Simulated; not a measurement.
# NaK2ReO6, PBE: a self-consistent calculation at fixed positions

Program: an electronic-structure code (development build), plane waves with its own PAW datasets. The cell is disordered. It was generated, and needn't be a real material.

## Input

Lengths are in Å, energies in eV and positions fractional. Keys for the starting density, mixing and convergence are left out.

```yaml
crystal:
  lattice:
    - [4.754638, 0.066015, -0.074716]
    - [1.197551, 5.752131, 0.55228]
    - [0.252694, 1.793461, 5.675296]
  atoms:
    - { symbol: Na, position: [0.171189, 0.12959, 0.163875] }
    - { symbol: K, position: [0.302166, 0.815873, 0.831781] }
    - { symbol: K, position: [0.892121, 0.514455, 0.641917] }
    - { symbol: Re, position: [0.483444, 0.282596, 0.456998] }
    - { symbol: O, position: [0.374811, 0.69919, 0.440753] }
    - { symbol: O, position: [0.756992, 0.983262, 0.828912] }
    - { symbol: O, position: [0.523808, 0.344194, 0.952453] }
    - { symbol: O, position: [0.882444, 0.986819, 0.489606] }
    - { symbol: O, position: [0.101953, 0.566464, 0.231328] }
    - { symbol: O, position: [0.69554, 0.577133, 0.194346] }
kpoints:
  mp_grid: { grid: [4, 4, 4], shift: [0.0, 0.0, 0.5] }
magnetization:
  spin_polarized: false
scf:
  occupations: { method: fermi_dirac }
  lower_state_search: "off"
hamiltonian:
  pseudopotentials: { kind: paw }
  xc: pbe
basis:
  ecutwfc: 420
```

## Result

- Free energy: -18818.9060 eV per cell, -1881.8906 eV per atom (its zero depends on the PAW datasets)
- Energy extrapolated to zero smearing: -18818.7672 eV per cell
- Valence electrons: 78
- k-points at the start of the run: 32
- Spin: not polarised

Electrons near each atom are the smooth valence density's integral over a sphere (radii in Å: Na 1.40, K 1.40, Re 1.40, O 0.95). The spheres may overlap, only waves up to 11 Å⁻¹ are summed, and the values aren't ionic charges.

| Atom | Electrons |
|---|---|
| Na 1 | 8.36 |
| K 2 | 7.98 |
| K 3 | 7.97 |
| Re 4 | 13.02 |
| O 5 | 5.37 |
| O 6 | 5.30 |
| O 7 | 5.33 |
| O 8 | 5.39 |
| O 9 | 5.35 |
| O 10 | 5.29 |

Long-wave Fourier components of the smooth valence density, as its integral over the cell times exp(-iG·r), in electrons:

| h k l | d, Å | Re | Im |
|---|---|---|---|
| 0 0 1 | 5.473 | -8.71 | -4.59 |
| 0 1 0 | 5.298 | -5.02 | -3.66 |
| 0 1 1 | 4.888 | -2.26 | 8.86 |
| 1 0 0 | 4.637 | -6.87 | -2.26 |
| 1 1 0 | 3.946 | 6.15 | 5.21 |
| 1 1 1 | 3.651 | -5.20 | -5.71 |
| 1 0 -1 | 3.644 | 9.80 | -2.11 |
| 1 0 1 | 3.440 | -5.93 | -4.13 |
| 0 1 -1 | 3.224 | 8.31 | -4.72 |
| 1 -1 0 | 3.161 | 3.14 | -8.81 |
| 1 -1 -1 | 3.136 | 5.09 | 10.6 |
| 0 1 2 | 2.951 | -1.19 | -2.84 |
| 1 1 -1 | 2.885 | 1.90 | -11.0 |
| 0 2 1 | 2.868 | -13.8 | 2.59 |

This state isn't known to be the ground state.
